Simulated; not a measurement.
# O8Co2Re2, PBE +U: a self-consistent calculation at fixed positions

Program: an electronic-structure code (development build), plane waves with its own PAW datasets. The cell is a known structure type with other elements put in, at an estimated volume. It was generated, and needn't be a real material.

## Input

Lengths are in Å, energies in eV and positions fractional. Keys for the starting density, mixing and convergence are left out.

```yaml
crystal:
  lattice:
    - [4.59671848, 2.80136129, 0.0]
    - [4.59671848, -2.80136129, 0.0]
    - [0.15750723, 0.0, -4.53296244]
  atoms:
    - { symbol: O, position: [0.1249, 0.1249, 0.218] }
    - { symbol: O, position: [0.8751, 0.8751, 0.782] }
    - { symbol: Co, position: [0.253, 0.253, 0.495], spin: 3.0 }
    - { symbol: Co, position: [0.747, 0.747, 0.505], spin: -3.0 }
    - { symbol: O, position: [0.3786, 0.918, 0.7067] }
    - { symbol: O, position: [0.082, 0.6214, 0.2933] }
    - { symbol: O, position: [0.6214, 0.082, 0.2933] }
    - { symbol: O, position: [0.918, 0.3786, 0.7067] }
    - { symbol: O, position: [0.4104, 0.4104, 0.755] }
    - { symbol: O, position: [0.5896, 0.5896, 0.245] }
    - { symbol: Re, position: [0.7737, 0.2263, 0.0], spin: 2.0 }
    - { symbol: Re, position: [0.2263, 0.7737, 0.0], spin: -2.0 }
kpoints:
  mp_grid: { grid: [4, 4, 4], shift: [0.0, 0.0, 0.0] }
magnetization:
  spin_polarized: true
scf:
  occupations: { method: fermi_dirac }
hamiltonian:
  pseudopotentials: { kind: paw }
  xc: pbe
  hubbard:
    projectors: all-electron-ortho-atomic
    sites:
      - { species: Co, l: d, u_eff: 6.86 }
      - { species: Re, l: d, u_eff: 2.83 }
basis:
  ecutwfc: 420
```

## Result

- Free energy: -36509.7908 eV per cell, -3042.4826 eV per atom (its zero depends on the PAW datasets)
- Energy extrapolated to zero smearing: -36509.7739 eV per cell
- Valence electrons: 112
- k-points at the start of the run: 36
- Spin: collinear
- Total spin moment of the cell: about 0.0 μB

Electrons near each atom are the smooth valence density's integral over a sphere (radii in Å: O 0.95, Co 1.39, Re 1.40). The spheres may overlap, only waves up to 11 Å⁻¹ are summed, and the values aren't ionic charges. The spin moments are the program's own, from other spheres that don't overlap.

| Atom | Electrons | Spin moment, μB |
|---|---|---|
| O 1 | 5.84 | 0.00 |
| O 2 | 5.84 | 0.00 |
| Co 3 | 18.11 | 2.25 |
| Co 4 | 18.11 | -2.25 |
| O 5 | 5.80 | 0.01 |
| O 6 | 5.80 | -0.01 |
| O 7 | 5.80 | -0.01 |
| O 8 | 5.80 | 0.01 |
| O 9 | 5.71 | -0.01 |
| O 10 | 5.71 | 0.01 |
| Re 11 | 14.42 | 0.00 |
| Re 12 | 14.42 | 0.00 |

Long-wave Fourier components of the smooth valence density, as its integral over the cell times exp(-iG·r), in electrons:

| h k l | d, Å | Re | Im |
|---|---|---|---|
| 0 1 0 | 4.784 | 2.89 | 0.00 |
| 1 0 0 | 4.784 | 2.89 | 0.00 |
| 1 1 0 | 4.594 | -8.49 | 0.00 |
| 0 0 1 | 4.533 | -10.3 | 0.00 |
| 0 1 1 | 3.320 | 3.42 | 0.00 |
| 1 0 1 | 3.320 | 3.42 | 0.00 |
| 1 1 1 | 3.284 | 44.6 | 0.00 |
| 0 1 -1 | 3.261 | 4.32 | 0.00 |
| 1 0 -1 | 3.261 | 4.32 | 0.00 |
| 1 1 -1 | 3.172 | 44.1 | 0.00 |
| 1 -1 0 | 2.801 | 10.3 | 0.00 |
| 1 2 0 | 2.687 | -3.27 | 0.00 |
| 2 1 0 | 2.687 | -3.27 | 0.00 |
| 0 2 0 | 2.392 | -26.0 | 0.00 |

This state isn't known to be the ground state.
